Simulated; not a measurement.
# Mo2Zn2O8, PBE: a self-consistent calculation at fixed positions

Program: an electronic-structure code (development build), plane waves with its own PAW datasets. The cell is disordered. It was generated, and needn't be a real material.

## Input

Lengths are in Å, energies in eV and positions fractional. Keys for the starting density, mixing and convergence are left out.

```yaml
crystal:
  lattice:
    - [5.075138, -0.652824, 0.580786]
    - [-0.420929, 5.38109, 0.237383]
    - [-0.56969, -0.512481, 5.470325]
  atoms:
    - { symbol: Mo, position: [0.040029, 0.599975, 0.122354] }
    - { symbol: Mo, position: [0.44339, 0.547815, 0.494927] }
    - { symbol: Zn, position: [0.602864, 0.860075, 0.082788] }
    - { symbol: Zn, position: [0.052737, 0.112714, 0.313257] }
    - { symbol: O, position: [0.668811, 0.255605, 0.249098] }
    - { symbol: O, position: [0.08401, 0.800088, 0.566661] }
    - { symbol: O, position: [0.047829, 0.97162, 0.8715] }
    - { symbol: O, position: [0.386392, 0.184796, 0.024438] }
    - { symbol: O, position: [0.651958, 0.043206, 0.51572] }
    - { symbol: O, position: [0.385819, 0.935055, 0.749246] }
    - { symbol: O, position: [0.149287, 0.304947, 0.794243] }
    - { symbol: O, position: [0.800861, 0.677454, 0.770107] }
kpoints:
  mp_grid: { grid: [4, 4, 3], shift: [0.5, 0.5, 0.5] }
magnetization:
  spin_polarized: false
scf:
  occupations: { method: fermi_dirac }
  lower_state_search: "off"
hamiltonian:
  pseudopotentials: { kind: paw }
  xc: pbe
basis:
  ecutwfc: 420
```

## Result

- Free energy: -21059.4036 eV per cell, -1754.9503 eV per atom (its zero depends on the PAW datasets)
- Energy extrapolated to zero smearing: -21059.2341 eV per cell
- Valence electrons: 100
- k-points at the start of the run: 24
- Spin: not polarised

Electrons near each atom are the smooth valence density's integral over a sphere (radii in Å: Mo 1.40, Zn 1.40, O 0.95). The spheres may overlap, only waves up to 11 Å⁻¹ are summed, and the values aren't ionic charges.

| Atom | Electrons |
|---|---|
| Mo 1 | 12.05 |
| Mo 2 | 11.95 |
| Zn 3 | 11.13 |
| Zn 4 | 11.08 |
| O 5 | 5.40 |
| O 6 | 5.35 |
| O 7 | 5.34 |
| O 8 | 5.31 |
| O 9 | 5.33 |
| O 10 | 5.32 |
| O 11 | 5.34 |
| O 12 | 5.41 |

Long-wave Fourier components of the smooth valence density, as the integral over the cell of the density times exp(-iG·r), in electrons:

| h k l | d, Å | Re | Im |
|---|---|---|---|
| 0 0 1 | 5.519 | 2.78 | -6.72 |
| 0 1 0 | 5.292 | 9.67 | 7.25 |
| 1 0 0 | 5.047 | 2.66 | -5.09 |
| 1 -1 0 | 4.076 | 5.44 | 3.35 |
| 0 1 -1 | 3.893 | 12.1 | 1.09 |
| 1 0 1 | 3.751 | 10.4 | -0.65 |
| 0 1 1 | 3.750 | -3.60 | 3.37 |
| 1 0 -1 | 3.699 | -1.37 | 3.22 |
| 1 -1 1 | 3.343 | 0.45 | 0.10 |
| 1 1 0 | 3.338 | -5.78 | 2.15 |
| 1 -1 -1 | 3.218 | -11.9 | -9.61 |
| 1 1 -1 | 2.874 | -25.8 | 4.99 |
| 1 1 1 | 2.838 | -19.7 | -6.43 |
| 0 0 2 | 2.759 | 0.24 | -5.66 |

This state isn't known to be the ground state.
